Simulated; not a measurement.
# B2Ta, r2SCAN: a self-consistent calculation at fixed positions

Program: an electronic-structure code (development build), plane waves with its own PAW datasets. The cell is a known structure type with other elements put in, at an estimated volume. It was generated, and needn't be a real material.

## Input

Lengths are in Å, energies in eV and positions fractional. Keys for the starting density, mixing and convergence are left out.

```yaml
crystal:
  lattice:
    - [1.480274, 2.563909, 0.0]
    - [-1.480274, 2.563909, 0.0]
    - [0.0, 0.0, 3.718223]
  atoms:
    - { symbol: B, position: [0.3333, 0.3334, 0.5] }
    - { symbol: B, position: [0.6666, 0.6667, 0.5] }
    - { symbol: Ta, position: [0.0, 0.0, 0.0] }
kpoints:
  mp_grid: { grid: [7, 7, 5], shift: [0.0, 0.0, 0.0] }
magnetization:
  spin_polarized: false
scf:
  occupations: { method: fermi_dirac, width: 0.038 }
  lower_state_search: "off"
hamiltonian:
  pseudopotentials: { kind: paw }
  xc: r2scan
basis:
  ecutwfc: 500
```

## Result

- Free energy: -10259.1128 eV per cell, -3419.7043 eV per atom (its zero depends on the PAW datasets)
- Energy extrapolated to zero smearing: -10259.1074 eV per cell
- Valence electrons: 19
- k-points at the start of the run: 48
- Spin: not polarised

Electrons near each atom are the smooth valence density's integral over a sphere (radii in Å: B 1.15, Ta 1.40). The spheres may overlap, only waves up to 11 Å⁻¹ are summed, and the values aren't ionic charges.

| Atom | Electrons |
|---|---|
| B 1 | 3.54 |
| B 2 | 3.54 |
| Ta 3 | 11.45 |

Long-wave Fourier components of the smooth valence density, as its integral over the cell times exp(-iG·r), in electrons:

| h k l | d, Å | Re | Im |
|---|---|---|---|
| 0 0 1 | 3.718 | 4.51 | 0.00 |
| 0 1 0 | 2.564 | 4.17 | 0.00 |
| 1 0 0 | 2.564 | 4.17 | 0.00 |
| 1 1 0 | 2.564 | 4.17 | 0.00 |
| 0 1 1 | 2.111 | 4.48 | 0.00 |
| 0 1 -1 | 2.111 | 4.48 | 0.00 |
| 1 0 1 | 2.111 | 4.48 | 0.00 |
| 1 0 -1 | 2.111 | 4.48 | 0.00 |
| 1 1 1 | 2.111 | 4.48 | 0.00 |
| 1 1 -1 | 2.111 | 4.48 | 0.00 |
| 0 0 2 | 1.859 | 3.85 | 0.00 |
| 0 1 2 | 1.505 | 1.53 | 0.00 |
| 0 1 -2 | 1.505 | 1.53 | 0.00 |
| 1 0 2 | 1.505 | 1.53 | 0.00 |

This state isn't known to be the ground state.
